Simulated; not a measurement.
# HoVO3, r2SCAN with spin-orbit coupling: a self-consistent calculation at fixed positions

Program: an electronic-structure code (development build), plane waves with its own PAW datasets. The cell is a known structure type with other elements put in, at an estimated volume. It was generated, and needn't be a real material.

## Input

Lengths are in Å, energies in eV and positions fractional. Keys for the starting density, mixing and convergence are left out.

```yaml
crystal:
  lattice:
    - [3.744079, 0.0, 0.0]
    - [0.0, 3.744079, 0.0]
    - [0.0, 0.0, 3.744079]
  atoms:
    - { symbol: Ho, position: [0.0, 0.0, 0.0], spin: 4, spin_axis: [-0.41127, -0.75295, 0.51374] }
    - { symbol: V, position: [0.5, 0.5, 0.5], spin: 2, spin_axis: [-0.41127, -0.75295, 0.51374] }
    - { symbol: O, position: [0.5, 0.5, 0.0] }
    - { symbol: O, position: [0.0, 0.5, 0.5] }
    - { symbol: O, position: [0.5, 0.0, 0.5] }
kpoints:
  mp_grid: { grid: [5, 5, 5], shift: [0.5, 0.5, 0.5] }
magnetization:
  noncollinear: true
  spin_orbit: true
scf:
  occupations: { method: fermi_dirac }
hamiltonian:
  pseudopotentials: { kind: paw_fr }
  xc: r2scan
basis:
  ecutwfc: 500
```

## Result

- Free energy: -15940.1745 eV per cell, -3188.0349 eV per atom (its zero depends on the PAW datasets)
- Energy extrapolated to zero smearing: -15940.1110 eV per cell
- Valence electrons: 52
- k-points at the start of the run: 63
- Spin: spinor wavefunctions
- Total spin moment of the cell: about (-2.1, -3.8, 2.6) μB

Electrons near each atom are the smooth valence density's integral over a sphere (radii in Å: Ho 1.40, V 1.40, O 0.95). The spheres may overlap, only waves up to 11 Å⁻¹ are summed, and the values aren't ionic charges. The spin moments are the program's own, under a smooth weight round each atom that overlaps its neighbours', so an atom can show some of a neighbour's spin and they needn't add up to the total.

| Atom | Electrons | Spin moment (x, y, z), μB |
|---|---|---|
| Ho 1 | 18.76 | -1.41, -2.57, 1.75 |
| V 2 | 14.16 | -0.52, -0.95, 0.65 |
| O 3 | 5.85 | -0.09, -0.16, 0.11 |
| O 4 | 5.85 | -0.09, -0.16, 0.11 |
| O 5 | 5.85 | -0.09, -0.16, 0.11 |

Long-wave Fourier components of the smooth valence density, as the integral over the cell of the density times exp(-iG·r), in electrons:

| h k l | d, Å | Re | Im |
|---|---|---|---|
| 0 0 1 | 3.744 | 0.84 | 0.00 |
| 0 1 0 | 3.744 | 0.84 | 0.00 |
| 1 0 0 | 3.744 | 0.84 | 0.00 |
| 0 1 1 | 2.647 | 15.7 | 0.00 |
| 0 1 -1 | 2.647 | 15.7 | 0.00 |
| 1 0 1 | 2.647 | 15.7 | 0.00 |
| 1 0 -1 | 2.647 | 15.7 | 0.00 |
| 1 1 0 | 2.647 | 15.7 | 0.00 |
| 1 -1 0 | 2.647 | 15.7 | 0.00 |
| 1 1 1 | 2.162 | 14.3 | 0.00 |
| 1 1 -1 | 2.162 | 14.3 | 0.00 |
| 1 -1 1 | 2.162 | 14.2 | 0.00 |
| 1 -1 -1 | 2.162 | 14.2 | 0.00 |
| 0 0 2 | 1.872 | 22.2 | 0.00 |

A later search on this cell and these settings reached a state 1.9 meV per atom lower, so the state above isn't the ground state. An open f shell has many self-consistent states, and a run often ends in a higher one.
